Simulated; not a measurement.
# Pd2Si2O7, r2SCAN: a self-consistent calculation at fixed positions

Program: an electronic-structure code (development build), plane waves with its own PAW datasets. The cell is a known structure type with other elements put in, at an estimated volume. It was generated, and needn't be a real material.

## Input

Lengths are in Å, energies in eV and positions fractional. Keys for the starting density, mixing and convergence are left out.

```yaml
crystal:
  lattice:
    - [3.230625, 4.218546, 0.0]
    - [3.230625, -4.218546, 0.0]
    - [0.907768, 0.0, -4.352821]
  atoms:
    - { symbol: Pd, position: [0.69345, 0.30655, 0.5] }
    - { symbol: Pd, position: [0.30655, 0.69345, 0.5] }
    - { symbol: Si, position: [0.2186, 0.2186, 0.087] }
    - { symbol: Si, position: [0.7814, 0.7814, 0.913] }
    - { symbol: O, position: [0.3804, 0.3804, 0.787] }
    - { symbol: O, position: [0.6196, 0.6196, 0.213] }
    - { symbol: O, position: [0.0, 0.0, 0.0] }
    - { symbol: O, position: [0.3862, 0.0852, 0.2787] }
    - { symbol: O, position: [0.9148, 0.6138, 0.7213] }
    - { symbol: O, position: [0.6138, 0.9148, 0.7213] }
    - { symbol: O, position: [0.0852, 0.3862, 0.2787] }
kpoints:
  mp_grid: { grid: [4, 4, 4], shift: [0.5, 0.5, 0.0] }
magnetization:
  spin_polarized: false
scf:
  occupations: { method: fermi_dirac }
  lower_state_search: "off"
hamiltonian:
  pseudopotentials: { kind: paw }
  xc: r2scan
basis:
  ecutwfc: 500
```

## Result

- Free energy: -19227.7402 eV per cell, -1747.9764 eV per atom (its zero depends on the PAW datasets)
- Energy extrapolated to zero smearing: -19227.6611 eV per cell
- Valence electrons: 86
- k-points at the start of the run: 22
- Spin: not polarised

Electrons near each atom are the smooth valence density's integral over a sphere (radii in Å: Pd 1.40, Si 1.40, O 0.95). The spheres may overlap, only waves up to 11 Å⁻¹ are summed, and the values aren't ionic charges.

| Atom | Electrons |
|---|---|
| Pd 1 | 17.21 |
| Pd 2 | 17.21 |
| Si 3 | 9.02 |
| Si 4 | 9.02 |
| O 5 | 5.92 |
| O 6 | 5.92 |
| O 7 | 6.15 |
| O 8 | 5.88 |
| O 9 | 5.88 |
| O 10 | 5.88 |
| O 11 | 5.88 |

Long-wave Fourier components of the smooth valence density, as its integral over the cell times exp(-iG·r), in electrons:

| h k l | d, Å | Re | Im |
|---|---|---|---|
| 0 1 0 | 5.061 | -10.9 | 0.00 |
| 1 0 0 | 5.061 | -10.9 | 0.00 |
| 0 0 1 | 4.353 | -21.1 | 0.00 |
| 1 -1 0 | 4.218 | -8.37 | 0.00 |
| 0 1 1 | 3.604 | 6.37 | 0.00 |
| 1 0 1 | 3.604 | 6.37 | 0.00 |
| 1 1 0 | 3.163 | 8.81 | 0.00 |
| 0 1 -1 | 3.062 | 16.7 | 0.00 |
| 1 0 -1 | 3.062 | 16.7 | 0.00 |
| 1 -1 1 | 3.029 | 26.8 | 0.00 |
| 1 -1 -1 | 3.029 | 26.8 | 0.00 |
| 1 1 1 | 2.850 | -27.4 | 0.00 |
| 1 -2 0 | 2.570 | 14.7 | 0.00 |
| 2 -1 0 | 2.570 | 14.7 | 0.00 |

This state isn't known to be the ground state.
